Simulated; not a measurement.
# CeIn4Ni, a composed functional: a self-consistent calculation at fixed positions

Program: an electronic-structure code (development build), plane waves with its own PAW datasets. The cell is a crystal's, with a point defect. It was generated, and needn't be a real material.

## Input

Lengths are in Å, energies in eV and positions fractional. Keys for the starting density, mixing and convergence are left out.

```yaml
crystal:
  lattice:
    - [4.505733, -0.050834, 0.053017]
    - [-0.050834, 4.532427, -0.000545]
    - [0.086883, -0.000894, 7.291297]
  atoms:
    - { symbol: Ce, position: [0.029197, 0.020016, 0.980865], spin: 1.0 }
    - { symbol: In, position: [0.52308, 0.04158, 0.278278] }
    - { symbol: In, position: [0.976335, 0.423395, 0.695679] }
    - { symbol: In, position: [0.499813, 0.940282, 0.69286] }
    - { symbol: Ni, position: [0.039513, 0.023145, 0.516673], spin: 2.0 }
    - { symbol: In, position: [0.503516, 0.516193, 0.989481] }
kpoints:
  mp_grid: { grid: [2, 2, 2], shift: [0, 0, 0] }
magnetization:
  spin_polarized: true
scf:
  occupations: { method: fermi_dirac }
hamiltonian:
  pseudopotentials: { kind: paw }
  xc:
    exchange: pbe
    correlation: pbe
    exx: { coeff: 0.152, omega: 0.294 }
basis:
  ecutwfc: 420
```

## Result

The hybrid ran on the mesh above. Its free energy and density were then corrected to a 4×4×3 mesh, by adding the change that a PBE run showed between the two meshes.

- Free energy: -34816.4804 eV per cell, -5802.7467 eV per atom (its zero depends on the PAW datasets)
- Valence electrons: 82
- k-points at the start of the run: 8
- Spin: collinear
- Total spin moment of the cell: about 0.9 μB

Electrons near each atom are the smooth valence density's integral over a sphere (radii in Å: Ce 1.40, In 1.40, Ni 1.38). The spheres may overlap, only waves up to 11 Å⁻¹ are summed, and the values aren't ionic charges. The spin moments are the program's own, from other spheres that don't overlap.

| Atom | Electrons | Spin moment, μB |
|---|---|---|
| Ce 1 | 9.49 | 0.91 |
| In 2 | 11.45 | -0.01 |
| In 3 | 11.70 | 0.00 |
| In 4 | 11.63 | 0.00 |
| Ni 5 | 17.68 | -0.06 |
| In 6 | 11.60 | -0.01 |

Long-wave Fourier components of the smooth valence density, as the integral over the cell of the density times exp(-iG·r), in electrons:

| h k l | d, Å | Re | Im |
|---|---|---|---|
| 0 0 1 | 7.290 | -5.55 | 14.2 |
| 0 1 0 | 4.532 | 23.4 | -5.81 |
| 1 0 0 | 4.504 | 2.98 | -2.20 |
| 1 0 1 | 3.873 | -15.1 | 12.6 |
| 0 1 1 | 3.849 | -20.6 | -3.53 |
| 0 1 -1 | 3.848 | -18.2 | 9.46 |
| 1 0 -1 | 3.792 | -16.2 | -8.34 |
| 0 0 2 | 3.645 | 7.46 | -8.57 |
| 1 -1 0 | 3.231 | 4.09 | 3.58 |
| 1 1 0 | 3.159 | 4.41 | -12.3 |
| 1 -1 1 | 2.973 | -1.10 | -3.30 |
| 1 -1 -1 | 2.936 | 9.84 | 3.43 |
| 1 1 1 | 2.917 | 14.8 | 1.83 |
| 1 1 -1 | 2.881 | -5.79 | 7.85 |

This state isn't known to be the ground state. The atoms' spin moments are those before the correction to the finer mesh. A hybrid can settle in a wrong state on a partly filled d or f shell, so these values are doubtful.
